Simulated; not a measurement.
# Si4Ru2Pr2, PBE: a self-consistent calculation at fixed positions

Program: an electronic-structure code (development build), plane waves with its own PAW datasets. The cell is a crystal's, with a point defect. It was generated, and needn't be a real material.

## Input

Lengths are in Å, energies in eV and positions fractional. Keys for the starting density, mixing and convergence are left out.

```yaml
crystal:
  lattice:
    - [4.702509, -0.034223, 0.006644]
    - [-0.031046, 4.023249, 0.027958]
    - [-1.838459, 0.069181, 8.251579]
  atoms:
    - { symbol: Si, position: [0.032978, 0.245068, 0.091499] }
    - { symbol: Si, position: [0.9437, 0.746595, 0.92124] }
    - { symbol: Ru, position: [0.106641, 0.266978, 0.376752] }
    - { symbol: Si, position: [0.894045, 0.763407, 0.613569] }
    - { symbol: Pr, position: [0.394831, 0.273147, 0.7928] }
    - { symbol: Pr, position: [0.585735, 0.760638, 0.205232] }
    - { symbol: Ru, position: [0.690631, 0.246605, 0.488633] }
    - { symbol: Si, position: [0.320432, 0.761826, 0.509539] }
kpoints:
  mp_grid: { grid: [4, 5, 2], shift: [0.0, 0.0, 0.5] }
magnetization:
  spin_polarized: false
scf:
  occupations: { method: fermi_dirac }
  lower_state_search: "off"
hamiltonian:
  pseudopotentials: { kind: paw }
  xc: pbe
basis:
  ecutwfc: 420
```

## Result

- Free energy: -28172.7247 eV per cell, -3521.5906 eV per atom (its zero depends on the PAW datasets)
- Energy extrapolated to zero smearing: -28172.2718 eV per cell
- Valence electrons: 74
- k-points at the start of the run: 20
- Spin: not polarised

Electrons near each atom are the smooth valence density's integral over a sphere (radii in Å: Si 1.40, Ru 1.40, Pr 1.40). The spheres may overlap, only waves up to 11 Å⁻¹ are summed, and the values aren't ionic charges.

| Atom | Electrons |
|---|---|
| Si 1 | 3.48 |
| Si 2 | 3.34 |
| Ru 3 | 15.46 |
| Si 4 | 3.69 |
| Pr 5 | 10.40 |
| Pr 6 | 10.41 |
| Ru 7 | 15.51 |
| Si 8 | 3.75 |

Long-wave Fourier components of the smooth valence density, as the integral over the cell of the density times exp(-iG·r), in electrons:

| h k l | d, Å | Re | Im |
|---|---|---|---|
| 0 0 1 | 8.254 | -19.4 | -9.27 |
| 1 0 0 | 4.591 | -3.68 | 2.70 |
| 1 0 -1 | 4.440 | -6.11 | 0.16 |
| 0 0 2 | 4.127 | 2.87 | 11.2 |
| 0 1 0 | 4.023 | -1.30 | -19.8 |
| 1 0 1 | 3.688 | -0.36 | -9.44 |
| 0 1 1 | 3.636 | 2.20 | 15.9 |
| 0 1 -1 | 3.597 | -1.69 | 16.9 |
| 1 0 -2 | 3.463 | -2.70 | 2.43 |
| 1 -1 0 | 3.043 | 3.01 | 5.69 |
| 1 -1 -1 | 3.009 | -7.34 | -0.90 |
| 1 1 0 | 3.008 | -3.97 | -2.60 |
| 1 1 -1 | 2.954 | 8.27 | -3.03 |
| 0 1 2 | 2.901 | 16.0 | -9.86 |

This state isn't known to be the ground state. Spin polarisation was switched off, and a magnetic state may lie much lower.
